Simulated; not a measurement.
# F6PdK2, PBE: a self-consistent calculation at fixed positions

Program: an electronic-structure code (development build), plane waves with its own PAW datasets. The cell is disordered. It was generated, and needn't be a real material.

## Input

Lengths are in Å, energies in eV and positions fractional. Keys for the starting density, mixing and convergence are left out.

```yaml
crystal:
  lattice:
    - [5.793588, 1.100816, -0.30043]
    - [0.621005, 5.564324, -0.932933]
    - [-0.216782, -1.014842, 4.659539]
  atoms:
    - { symbol: F, position: [0.403014, 0.363069, 0.820032] }
    - { symbol: F, position: [0.684432, 0.276159, 0.960395] }
    - { symbol: F, position: [0.976918, 0.964517, 0.187875] }
    - { symbol: F, position: [0.678381, 0.21927, 0.517972] }
    - { symbol: F, position: [0.245393, 0.864254, 0.035927] }
    - { symbol: F, position: [0.128265, 0.604943, 0.911384] }
    - { symbol: Pd, position: [0.030976, 0.004824, 0.671226] }
    - { symbol: K, position: [0.660576, 0.751093, 0.808826] }
    - { symbol: K, position: [0.158146, 0.381419, 0.316675] }
kpoints:
  mp_grid: { grid: [3, 4, 4], shift: [0.5, 0.5, 0.0] }
magnetization:
  spin_polarized: false
scf:
  occupations: { method: fermi_dirac }
  lower_state_search: "off"
hamiltonian:
  pseudopotentials: { kind: paw }
  xc: pbe
basis:
  ecutwfc: 420
```

## Result

- Free energy: -14886.7739 eV per cell, -1654.0860 eV per atom (its zero depends on the PAW datasets)
- Energy extrapolated to zero smearing: -14886.6101 eV per cell
- Valence electrons: 78
- k-points at the start of the run: 24
- Spin: not polarised

Electrons near each atom are the smooth valence density's integral over a sphere (radii in Å: F 0.96, Pd 1.40, K 1.40). The spheres may overlap, only waves up to 11 Å⁻¹ are summed, and the values aren't ionic charges.

| Atom | Electrons |
|---|---|
| F 1 | 6.53 |
| F 2 | 6.57 |
| F 3 | 6.62 |
| F 4 | 6.60 |
| F 5 | 6.68 |
| F 6 | 6.64 |
| Pd 7 | 16.93 |
| K 8 | 7.84 |
| K 9 | 7.87 |

Long-wave Fourier components of the smooth valence density, as its integral over the cell times exp(-iG·r), in electrons:

| h k l | d, Å | Re | Im |
|---|---|---|---|
| 1 0 0 | 5.634 | 15.8 | -5.02 |
| 0 1 0 | 5.069 | 11.5 | -5.71 |
| 0 0 1 | 4.426 | 9.05 | 16.8 |
| 1 1 0 | 4.407 | 23.8 | 10.9 |
| 0 1 -1 | 4.135 | -3.65 | 6.78 |
| 1 1 -1 | 3.805 | 2.45 | -5.97 |
| 1 0 -1 | 3.524 | -0.51 | -2.66 |
| 1 0 1 | 3.439 | -8.14 | -8.25 |
| 1 -1 0 | 3.345 | 8.86 | -3.06 |
| 1 -1 1 | 3.002 | -3.41 | 4.34 |
| 0 1 1 | 2.870 | -7.07 | 11.0 |
| 2 0 0 | 2.817 | 0.75 | -19.9 |
| 2 1 0 | 2.805 | 11.9 | 2.59 |
| 1 2 -1 | 2.717 | -21.3 | -10.8 |

This state isn't known to be the ground state.
